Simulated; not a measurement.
# Mg2Si2Ce, PBE: a self-consistent calculation at fixed positions

Program: an electronic-structure code (development build), plane waves with its own PAW datasets. The cell is strained, with displaced atoms. It was generated, and needn't be a real material.

## Input

Lengths are in Å, energies in eV and positions fractional. Keys for the starting density, mixing and convergence are left out.

```yaml
crystal:
  lattice:
    - [4.27252, 0.006222, 0.01519]
    - [0.006222, 4.312311, -0.127739]
    - [0.020605, -0.173274, 5.603302]
  atoms:
    - { symbol: Mg, position: [0.011172, 0.502721, 0.493355] }
    - { symbol: Mg, position: [0.49891, 0.980899, 0.497315] }
    - { symbol: Si, position: [0.496843, 0.504054, 0.25653] }
    - { symbol: Si, position: [0.509475, 0.501986, 0.780489] }
    - { symbol: Ce, position: [0.020175, 0.024696, 0.006536] }
kpoints:
  mp_grid: { grid: [4, 4, 3], shift: [0.0, 0.0, 0.0] }
magnetization:
  spin_polarized: false
scf:
  occupations: { method: fermi_dirac }
  lower_state_search: "off"
hamiltonian:
  pseudopotentials: { kind: paw }
  xc: pbe
basis:
  ecutwfc: 420
```

## Result

- Free energy: -11696.1425 eV per cell, -2339.2285 eV per atom (its zero depends on the PAW datasets)
- Energy extrapolated to zero smearing: -11696.0156 eV per cell
- Valence electrons: 40
- k-points at the start of the run: 26
- Spin: not polarised

Electrons near each atom are the smooth valence density's integral over a sphere (radii in Å: Mg 1.40, Si 1.40, Ce 1.40). The spheres may overlap, only waves up to 11 Å⁻¹ are summed, and the values aren't ionic charges.

| Atom | Electrons |
|---|---|
| Mg 1 | 9.24 |
| Mg 2 | 9.23 |
| Si 3 | 3.43 |
| Si 4 | 3.30 |
| Ce 5 | 9.26 |

Long-wave Fourier components of the smooth valence density, as its integral over the cell times exp(-iG·r), in electrons:

| h k l | d, Å | Re | Im |
|---|---|---|---|
| 0 0 1 | 5.596 | -8.36 | -0.93 |
| 0 1 0 | 4.306 | 2.62 | 0.08 |
| 1 0 0 | 4.272 | 2.69 | -1.47 |
| 0 1 -1 | 3.517 | 5.51 | -1.94 |
| 1 0 1 | 3.408 | 5.10 | -0.47 |
| 1 0 -1 | 3.384 | 5.41 | 0.28 |
| 0 1 1 | 3.317 | 5.10 | -1.85 |
| 1 1 0 | 3.038 | -7.56 | -1.67 |
| 1 -1 0 | 3.028 | -7.43 | 1.34 |
| 0 0 2 | 2.798 | 15.9 | 0.95 |
| 1 -1 1 | 2.718 | 17.4 | -0.84 |
| 1 1 -1 | 2.713 | 17.1 | -0.98 |
| 1 1 1 | 2.629 | 16.7 | -0.47 |
| 1 -1 -1 | 2.611 | 16.6 | -1.25 |

This state isn't known to be the ground state.
